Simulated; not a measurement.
# Nd4Tl2, r2SCAN: a self-consistent calculation at fixed positions

Program: an electronic-structure code (development build), plane waves with its own PAW datasets. The cell matches entry 1538925 of the Crystallography Open Database, at 0.991 times its volume per atom.

## Input

Lengths are in Å, energies in eV and positions fractional. Keys for the starting density, mixing and convergence are left out.

```yaml
crystal:
  lattice:
    - [5.48102195, 0.0, 0.0]
    - [-2.74051097, 4.74670657, 0.0]
    - [0.0, 0.0, 6.81788089]
  atoms:
    - { symbol: Nd, position: [0.3333, 0.6667, 0.75], spin: 3.0 }
    - { symbol: Nd, position: [0.6666, 0.3333, 0.25], spin: 3.0 }
    - { symbol: Tl, position: [0.3333, 0.6667, 0.25] }
    - { symbol: Tl, position: [0.6666, 0.3333, 0.75] }
    - { symbol: Nd, position: [0.0, 0.0, 0.0], spin: 3.0 }
    - { symbol: Nd, position: [0.0, 0.0, 0.5], spin: 3.0 }
kpoints:
  mp_grid: { grid: [4, 4, 3], shift: [0.0, 0.0, 0.5] }
magnetization:
  spin_polarized: true
scf:
  occupations: { method: fermi_dirac }
hamiltonian:
  pseudopotentials: { kind: paw }
  xc: r2scan
basis:
  ecutwfc: 500
```

## Result

- Free energy: -52301.0916 eV per cell, -8716.8486 eV per atom (its zero depends on the PAW datasets)
- Energy extrapolated to zero smearing: -52300.9308 eV per cell
- Valence electrons: 82
- k-points at the start of the run: 26 (the crystal's symmetry wasn't imposed)
- Spin: collinear
- Total spin moment of the cell: about 14.9 μB

Electrons near each atom are the smooth valence density's integral over a sphere (radii in Å: Nd 1.40, Tl 1.40). The spheres may overlap, only waves up to 11 Å⁻¹ are summed, and the values aren't ionic charges. The spin moments are the program's own, from other spheres that don't overlap.

| Atom | Electrons | Spin moment, μB |
|---|---|---|
| Nd 1 | 11.60 | 3.42 |
| Nd 2 | 11.60 | 3.42 |
| Tl 3 | 11.50 | -0.09 |
| Tl 4 | 11.50 | -0.09 |
| Nd 5 | 11.61 | 3.71 |
| Nd 6 | 11.61 | 3.71 |

Long-wave Fourier components of the smooth valence density, as its integral over the cell times exp(-iG·r), in electrons:

| h k l | d, Å | Re | Im |
|---|---|---|---|
| 0 1 0 | 4.747 | -0.04 | 0.00 |
| 1 0 0 | 4.747 | -0.05 | 0.00 |
| 1 -1 0 | 4.747 | -0.05 | 0.00 |
| 0 1 1 | 3.896 | 0.45 | 0.00 |
| 0 1 -1 | 3.896 | -0.45 | 0.00 |
| 1 0 1 | 3.896 | -0.46 | 0.00 |
| 1 0 -1 | 3.896 | 0.46 | 0.01 |
| 1 -1 1 | 3.896 | 0.46 | 0.00 |
| 1 -1 -1 | 3.896 | -0.46 | -0.01 |
| 0 0 2 | 3.409 | -15.9 | 0.00 |
| 0 1 2 | 2.769 | 24.0 | 0.00 |
| 0 1 -2 | 2.769 | 24.0 | 0.00 |
| 1 0 2 | 2.769 | 24.0 | 0.00 |
| 1 0 -2 | 2.769 | 24.0 | -0.01 |

This state isn't known to be the ground state. An open f shell has many self-consistent states, and a run often ends in a higher one.
